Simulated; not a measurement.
# Pr4Ag4, r2SCAN: a self-consistent calculation at fixed positions

Program: an electronic-structure code (development build), plane waves with its own PAW datasets. The cell is strained, with displaced atoms. It was generated, and needn't be a real material.

## Input

Lengths are in Å, energies in eV and positions fractional. Keys for the starting density, mixing and convergence are left out.

```yaml
crystal:
  lattice:
    - [7.442074, 3.665206, 0.028374]
    - [-0.065724, 7.461859, 0.004737]
    - [0.013003, 0.002368, 3.755066]
  atoms:
    - { symbol: Pr, position: [0.28698, 0.093852, 0.495006] }
    - { symbol: Pr, position: [0.24534, 0.642158, 0.485832] }
    - { symbol: Pr, position: [0.740227, 0.397859, 0.416812] }
    - { symbol: Pr, position: [0.749594, 0.876214, 0.476126] }
    - { symbol: Ag, position: [0.021899, 0.951281, 0.997637] }
    - { symbol: Ag, position: [0.031041, 0.477499, 0.994278] }
    - { symbol: Ag, position: [0.507242, 0.256395, 0.992774] }
    - { symbol: Ag, position: [0.495518, 0.715023, 0.001456] }
kpoints:
  mp_grid: { grid: [3, 3, 5], shift: [0.0, 0.5, 0.0] }
magnetization:
  spin_polarized: false
scf:
  occupations: { method: fermi_dirac }
  lower_state_search: standard
hamiltonian:
  pseudopotentials: { kind: paw }
  xc: r2scan
basis:
  ecutwfc: 500
```

## Result

- Free energy: -58205.9549 eV per cell, -7275.7444 eV per atom (its zero depends on the PAW datasets)
- Energy extrapolated to zero smearing: -58205.3098 eV per cell
- Valence electrons: 128
- k-points at the start of the run: 23
- Spin: not polarised

Electrons near each atom are the smooth valence density's integral over a sphere (radii in Å: Pr 1.40, Ag 1.40). The spheres may overlap, only waves up to 11 Å⁻¹ are summed, and the values aren't ionic charges.

| Atom | Electrons |
|---|---|
| Pr 1 | 10.37 |
| Pr 2 | 10.45 |
| Pr 3 | 10.40 |
| Pr 4 | 10.38 |
| Ag 5 | 18.16 |
| Ag 6 | 18.09 |
| Ag 7 | 18.13 |
| Ag 8 | 18.24 |

Long-wave Fourier components of the smooth valence density, as its integral over the cell times exp(-iG·r), in electrons:

| h k l | d, Å | Re | Im |
|---|---|---|---|
| 1 0 0 | 7.474 | -3.42 | -5.28 |
| 0 1 0 | 6.723 | -3.90 | 5.89 |
| 1 1 0 | 6.629 | 5.23 | 3.44 |
| 1 -1 0 | 4.178 | -0.20 | -5.48 |
| 2 1 0 | 4.110 | -4.15 | 4.65 |
| 0 0 1 | 3.755 | 30.2 | -4.36 |
| 2 0 0 | 3.737 | 28.3 | -8.11 |
| 1 2 0 | 3.731 | 26.2 | 14.6 |
| 1 0 1 | 3.365 | 4.79 | -3.09 |
| 0 2 0 | 3.361 | 1.33 | 7.31 |
| 1 0 -1 | 3.346 | -2.13 | -3.95 |
| 2 2 0 | 3.315 | 1.37 | -1.09 |
| 0 1 -1 | 3.281 | -5.17 | -2.36 |
| 0 1 1 | 3.276 | -5.44 | 1.10 |

This state isn't known to be the ground state.
